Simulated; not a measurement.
# Br4Zn8N4, a composed functional: a self-consistent calculation at fixed positions

Program: an electronic-structure code (development build), plane waves with its own PAW datasets. The cell is a known structure type with other elements put in, at an estimated volume, with no exact symmetry. It was generated, and needn't be a real material.

## Input

Lengths are in Å, energies in eV and positions fractional. Keys for the starting density, mixing and convergence are left out.

```yaml
crystal:
  lattice:
    - [6.15755099, -0.03369789, -0.06168013]
    - [-0.0414322, 7.44520111, -0.16064954]
    - [-0.06041131, -0.12797382, 5.9992398]
  atoms:
    - { symbol: Br, position: [0.450764, 0.391047, 0.387141] }
    - { symbol: Br, position: [0.580322, 0.628794, 0.861097] }
    - { symbol: Br, position: [0.082671, 0.876719, 0.891398] }
    - { symbol: Br, position: [0.91707, 0.091145, 0.370082] }
    - { symbol: Zn, position: [0.624163, 0.691698, 0.353286] }
    - { symbol: Zn, position: [0.354166, 0.33665, 0.832452] }
    - { symbol: Zn, position: [0.865776, 0.166978, 0.856721] }
    - { symbol: Zn, position: [0.143874, 0.815804, 0.358069] }
    - { symbol: Zn, position: [0.504488, 0.945203, 0.652065] }
    - { symbol: Zn, position: [0.517995, 0.020886, 0.176937] }
    - { symbol: Zn, position: [0.011831, 0.446123, 0.167279] }
    - { symbol: Zn, position: [0.968521, 0.548131, 0.689445] }
    - { symbol: "N", position: [0.434223, 0.873211, 0.372472] }
    - { symbol: "N", position: [0.558689, 0.135732, 0.890087] }
    - { symbol: "N", position: [0.044256, 0.379068, 0.883002] }
    - { symbol: "N", position: [0.930465, 0.629641, 0.381129] }
kpoints:
  mp_grid: { grid: [3, 3, 3], shift: [0.0, 0.0, 0.0] }
magnetization:
  spin_polarized: false
scf:
  occupations: { method: gaussian, width: 0.0165 }
  lower_state_search: "off"
hamiltonian:
  pseudopotentials: { kind: paw }
  xc: { exchange: r2scan, correlation: pbe }
basis:
  ecutwfc: 500
```

## Result

- Free energy: -39317.0415 eV per cell, -2457.3151 eV per atom (its zero depends on the PAW datasets)
- Energy extrapolated to zero smearing: -39317.0415 eV per cell
- Valence electrons: 144
- k-points at the start of the run: 14
- Spin: not polarised

Electrons near each atom are the smooth valence density's integral over a sphere (radii in Å: Br 1.40, Zn 1.40, N 1.02). The spheres may overlap, only waves up to 11 Å⁻¹ are summed, and the values aren't ionic charges.

| Atom | Electrons |
|---|---|
| Br 1 | 6.19 |
| Br 2 | 6.22 |
| Br 3 | 6.18 |
| Br 4 | 6.19 |
| Zn 5 | 11.90 |
| Zn 6 | 11.42 |
| Zn 7 | 11.64 |
| Zn 8 | 11.85 |
| Zn 9 | 11.79 |
| Zn 10 | 11.93 |
| Zn 11 | 11.85 |
| Zn 12 | 11.74 |
| N 13 | 5.35 |
| N 14 | 4.91 |
| N 15 | 5.14 |
| N 16 | 4.96 |

Long-wave Fourier components of the smooth valence density, as its integral over the cell times exp(-iG·r), in electrons:

| h k l | d, Å | Re | Im |
|---|---|---|---|
| 0 1 0 | 7.440 | 0.93 | 4.82 |
| 1 0 0 | 6.156 | -0.96 | 3.00 |
| 0 0 1 | 5.994 | -1.09 | 0.29 |
| 1 -1 0 | 4.771 | -25.1 | 4.85 |
| 0 1 -1 | 4.769 | -20.6 | -22.7 |
| 1 1 0 | 4.716 | -24.7 | -1.65 |
| 0 1 1 | 4.572 | 17.7 | -30.7 |
| 1 0 -1 | 4.339 | 5.92 | -1.76 |
| 1 0 1 | 4.252 | 4.20 | 1.68 |
| 1 1 -1 | 3.786 | 8.09 | 7.47 |
| 1 -1 1 | 3.754 | -5.91 | 11.8 |
| 0 2 0 | 3.720 | 10.5 | 5.19 |
| 1 -1 -1 | 3.711 | 2.97 | 5.48 |
| 1 1 1 | 3.631 | -8.18 | 6.35 |

This state isn't known to be the ground state.
